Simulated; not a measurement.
# CaAl2Ge2, PBE: a self-consistent calculation at fixed positions

Program: an electronic-structure code (development build), plane waves with its own PAW datasets. The cell matches entry 8101147 of the Crystallography Open Database, at 0.980 times its volume per atom.

## Input

Lengths are in Å, energies in eV and positions fractional. Keys for the starting density, mixing and convergence are left out.

```yaml
crystal:
  lattice:
    - [4.148025, 0.0, 0.0]
    - [-2.074012, 3.592299, 0.0]
    - [0.0, 0.0, 7.128793]
  atoms:
    - { symbol: Ca, position: [0.0, 0.0, 0.0] }
    - { symbol: Al, position: [0.3333, 0.6667, 0.6293] }
    - { symbol: Al, position: [0.6667, 0.3333, 0.3707] }
    - { symbol: Ge, position: [0.3333, 0.6667, 0.26217] }
    - { symbol: Ge, position: [0.6667, 0.3333, 0.73783] }
kpoints:
  mp_grid: { grid: [5, 5, 3], shift: [0.0, 0.0, 0.5] }
magnetization:
  spin_polarized: false
scf:
  occupations: { method: fermi_dirac }
  lower_state_search: "off"
hamiltonian:
  pseudopotentials: { kind: paw }
  xc: pbe
basis:
  ecutwfc: 420
```

## Result

- Free energy: -11483.7183 eV per cell, -2296.7437 eV per atom (its zero depends on the PAW datasets)
- Energy extrapolated to zero smearing: -11483.7034 eV per cell
- Valence electrons: 44
- k-points at the start of the run: 24
- Spin: not polarised

Electrons near each atom are the smooth valence density's integral over a sphere (radii in Å: Ca 1.40, Al 1.40, Ge 1.40). The spheres may overlap, only waves up to 11 Å⁻¹ are summed, and the values aren't ionic charges.

| Atom | Electrons |
|---|---|
| Ca 1 | 8.48 |
| Al 2 | 2.20 |
| Al 3 | 2.20 |
| Ge 4 | 13.20 |
| Ge 5 | 13.20 |

Long-wave Fourier components of the smooth valence density, as its integral over the cell times exp(-iG·r), in electrons:

| h k l | d, Å | Re | Im |
|---|---|---|---|
| 0 0 1 | 7.129 | 3.66 | 0.00 |
| 0 1 0 | 3.592 | -5.22 | 0.00 |
| 1 0 0 | 3.592 | -5.22 | 0.00 |
| 1 -1 0 | 3.592 | -5.24 | 0.00 |
| 0 0 2 | 3.564 | -14.8 | 0.00 |
| 0 1 1 | 3.208 | 23.8 | 0.00 |
| 0 1 -1 | 3.208 | -9.57 | 0.00 |
| 1 0 1 | 3.208 | -9.57 | 0.00 |
| 1 0 -1 | 3.208 | 23.8 | 0.00 |
| 1 -1 1 | 3.208 | 23.8 | 0.00 |
| 1 -1 -1 | 3.208 | -9.56 | 0.00 |
| 0 1 2 | 2.530 | 11.3 | 0.00 |
| 0 1 -2 | 2.530 | 15.5 | 0.00 |
| 1 0 2 | 2.530 | 15.5 | 0.00 |

This state isn't known to be the ground state.
